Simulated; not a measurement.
# F6K2Ir, PBE: a self-consistent calculation at fixed positions

Program: an electronic-structure code (development build), plane waves with its own PAW datasets. The cell is strained, with displaced atoms. It was generated, and needn't be a real material.

## Input

Lengths are in Å, energies in eV and positions fractional. Keys for the starting density, mixing and convergence are left out.

```yaml
crystal:
  lattice:
    - [5.742082, 0.006081, -0.003825]
    - [-2.865774, 5.180112, -0.134101]
    - [-0.003073, -0.126174, 4.53577]
  atoms:
    - { symbol: F, position: [0.142554, 0.82552, 0.220418] }
    - { symbol: F, position: [0.186181, 0.3422, 0.225258] }
    - { symbol: F, position: [0.656963, 0.857793, 0.233628] }
    - { symbol: F, position: [0.853785, 0.14758, 0.745362] }
    - { symbol: F, position: [0.292728, 0.14164, 0.79532] }
    - { symbol: F, position: [0.822628, 0.691601, 0.810125] }
    - { symbol: K, position: [0.336384, 0.698936, 0.727892] }
    - { symbol: K, position: [0.623126, 0.313355, 0.322681] }
    - { symbol: Ir, position: [0.998332, 0.008882, 0.996765] }
kpoints:
  mp_grid: { grid: [4, 4, 4], shift: [0.0, 0.5, 0.5] }
magnetization:
  spin_polarized: false
scf:
  occupations: { method: fermi_dirac, width: 0.0545 }
  lower_state_search: "off"
hamiltonian:
  pseudopotentials: { kind: paw }
  xc: pbe
basis:
  ecutwfc: 420
```

## Result

- Free energy: -19862.7455 eV per cell, -2206.9717 eV per atom (its zero depends on the PAW datasets)
- Energy extrapolated to zero smearing: -19862.6837 eV per cell
- Valence electrons: 77
- k-points at the start of the run: 32
- Spin: not polarised

Electrons near each atom are the smooth valence density's integral over a sphere (radii in Å: F 0.96, K 1.40, Ir 1.40). The spheres may overlap, only waves up to 11 Å⁻¹ are summed, and the values aren't ionic charges.

| Atom | Electrons |
|---|---|
| F 1 | 6.72 |
| F 2 | 6.72 |
| F 3 | 6.69 |
| F 4 | 6.77 |
| F 5 | 6.85 |
| F 6 | 6.81 |
| K 7 | 7.83 |
| K 8 | 7.82 |
| Ir 9 | 17.21 |

Long-wave Fourier components of the smooth valence density, as the integral over the cell of the density times exp(-iG·r), in electrons:

| h k l | d, Å | Re | Im |
|---|---|---|---|
| 0 1 0 | 5.177 | 17.8 | 0.73 |
| 1 0 0 | 5.026 | 13.0 | -1.87 |
| 1 -1 0 | 5.017 | 15.7 | 1.66 |
| 0 0 1 | 4.531 | 15.7 | 0.23 |
| 0 1 -1 | 3.505 | 14.0 | 0.14 |
| 1 0 -1 | 3.412 | 14.8 | -4.68 |
| 1 -1 1 | 3.405 | 13.9 | 0.84 |
| 0 1 1 | 3.322 | 11.1 | 4.78 |
| 1 -1 -1 | 3.321 | 15.4 | -1.44 |
| 1 0 1 | 3.321 | 12.9 | 0.83 |
| 1 1 0 | 2.961 | 8.69 | 1.21 |
| 1 -2 0 | 2.956 | 8.63 | 4.53 |
| 2 -1 0 | 2.871 | 8.54 | 1.33 |
| 0 2 0 | 2.589 | -10.3 | 0.07 |

This state isn't known to be the ground state.
